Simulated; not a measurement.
# ZnAgF3, r2SCAN: a self-consistent calculation at fixed positions

Program: an electronic-structure code (development build), plane waves with its own PAW datasets. The cell matches entry 4119063 of the Crystallography Open Database, at 0.997 times its volume per atom.

## Input

Lengths are in Å, energies in eV and positions fractional. Keys for the starting density, mixing and convergence are left out.

```yaml
crystal:
  lattice:
    - [3.886103, 0.0, 0.0]
    - [0.0, 3.886103, 0.0]
    - [0.0, 0.0, 3.886103]
  atoms:
    - { symbol: Zn, position: [0.5, 0.5, 0.5] }
    - { symbol: Ag, position: [0.0, 0.0, 0.0] }
    - { symbol: F, position: [0.5, 0.5, 0.0] }
    - { symbol: F, position: [0.0, 0.5, 0.5] }
    - { symbol: F, position: [0.5, 0.0, 0.5] }
kpoints:
  mp_grid: { grid: [5, 5, 5], shift: [0.5, 0.5, 0.5] }
magnetization:
  spin_polarized: false
scf:
  occupations: { method: fermi_dirac, width: 0.0364 }
  lower_state_search: "off"
hamiltonian:
  pseudopotentials: { kind: paw }
  xc: r2scan
basis:
  ecutwfc: 500
```

## Result

- Free energy: -13360.0387 eV per cell, -2672.0077 eV per atom (its zero depends on the PAW datasets)
- Energy extrapolated to zero smearing: -13360.0387 eV per cell
- Valence electrons: 52
- k-points at the start of the run: 10
- Spin: not polarised

Electrons near each atom are the smooth valence density's integral over a sphere (radii in Å: Zn 1.40, Ag 1.40, F 0.96). The spheres may overlap, only waves up to 11 Å⁻¹ are summed, and the values aren't ionic charges.

| Atom | Electrons |
|---|---|
| Zn 1 | 12.26 |
| Ag 2 | 17.72 |
| F 3 | 6.77 |
| F 4 | 6.77 |
| F 5 | 6.77 |

Long-wave Fourier components of the smooth valence density, as its integral over the cell times exp(-iG·r), in electrons:

| h k l | d, Å | Re | Im |
|---|---|---|---|
| 0 0 1 | 3.886 | -0.83 | 0.00 |
| 0 1 0 | 3.886 | -0.83 | 0.00 |
| 1 0 0 | 3.886 | -0.83 | 0.00 |
| 0 1 1 | 2.748 | 14.7 | 0.00 |
| 0 1 -1 | 2.748 | 14.7 | 0.00 |
| 1 0 1 | 2.748 | 14.7 | 0.00 |
| 1 0 -1 | 2.748 | 14.7 | 0.00 |
| 1 1 0 | 2.748 | 14.7 | 0.00 |
| 1 -1 0 | 2.748 | 14.7 | 0.00 |
| 1 1 1 | 2.244 | 16.2 | 0.00 |
| 1 1 -1 | 2.244 | 16.2 | 0.00 |
| 1 -1 1 | 2.244 | 16.2 | 0.00 |
| 1 -1 -1 | 2.244 | 16.2 | 0.00 |
| 0 0 2 | 1.943 | 26.2 | 0.00 |

This state isn't known to be the ground state.
